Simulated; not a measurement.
# Bi2N4Th4, a composed functional: a self-consistent calculation at fixed positions

Program: an electronic-structure code (development build), plane waves with its own PAW datasets. The cell is a known structure type with other elements put in, at an estimated volume, with no exact symmetry. It was generated, and needn't be a real material.

## Input

Lengths are in Å, energies in eV and positions fractional. Keys for the starting density, mixing and convergence are left out.

```yaml
crystal:
  lattice:
    - [0.11367785, 7.9199321, -0.11455728]
    - [4.06541842, 0.05683843, 0.0020675]
    - [2.05767353, 2.104125, -7.00942506]
  atoms:
    - { symbol: Bi, position: [0.005721, 0.023083, 0.970725] }
    - { symbol: Bi, position: [0.499964, 0.001091, 0.993237] }
    - { symbol: "N", position: [0.11896, 0.753345, 0.485057] }
    - { symbol: "N", position: [0.621406, 0.751521, 0.505433] }
    - { symbol: "N", position: [0.378542, 0.263853, 0.501339] }
    - { symbol: "N", position: [0.883067, 0.246507, 0.495903] }
    - { symbol: Th, position: [0.18698, 0.367538, 0.293247] }
    - { symbol: Th, position: [0.686332, 0.366114, 0.30598] }
    - { symbol: Th, position: [0.328223, 0.661134, 0.659657] }
    - { symbol: Th, position: [0.821, 0.625361, 0.707339] }
kpoints:
  mp_grid: { grid: [3, 5, 3], shift: [0.0, 0.5, 0.5] }
magnetization:
  spin_polarized: false
scf:
  occupations: { method: fermi_dirac }
  lower_state_search: "off"
hamiltonian:
  pseudopotentials: { kind: paw }
  xc: { exchange: r2scan, correlation: pbesol }
basis:
  ecutwfc: 500
```

## Result

- Free energy: -79452.1014 eV per cell, -7945.2101 eV per atom (its zero depends on the PAW datasets)
- Energy extrapolated to zero smearing: -79452.0098 eV per cell
- Valence electrons: 98
- k-points at the start of the run: 23
- Spin: not polarised

Electrons near each atom are the smooth valence density's integral over a sphere (radii in Å: Bi 1.40, N 1.02, Th 1.40). The spheres may overlap, only waves up to 11 Å⁻¹ are summed, and the values aren't ionic charges.

| Atom | Electrons |
|---|---|
| Bi 1 | 13.01 |
| Bi 2 | 13.01 |
| N 3 | 4.93 |
| N 4 | 4.96 |
| N 5 | 5.02 |
| N 6 | 4.88 |
| Th 7 | 8.55 |
| Th 8 | 8.55 |
| Th 9 | 8.75 |
| Th 10 | 8.52 |

Long-wave Fourier components of the smooth valence density, as the integral over the cell of the density times exp(-iG·r), in electrons:

| h k l | d, Å | Re | Im |
|---|---|---|---|
| 1 0 0 | 7.559 | -0.30 | -0.37 |
| 0 0 1 | 6.980 | -6.58 | 1.74 |
| 1 0 1 | 6.115 | -0.36 | 2.35 |
| 1 0 -1 | 4.503 | 2.12 | -0.28 |
| 0 1 0 | 3.904 | 4.99 | -1.06 |
| 0 1 1 | 3.901 | 9.41 | 0.46 |
| 2 0 1 | 3.836 | 7.76 | 1.72 |
| 2 0 0 | 3.780 | 6.40 | 0.35 |
| 1 1 1 | 3.632 | -0.36 | -0.84 |
| 1 0 2 | 3.603 | -3.45 | 2.47 |
| 1 -1 0 | 3.552 | -0.45 | 0.94 |
| 0 0 2 | 3.490 | 19.1 | 3.41 |
| 1 1 0 | 3.391 | 0.43 | -2.51 |
| 1 -1 -1 | 3.321 | -0.10 | -1.26 |

This state isn't known to be the ground state.
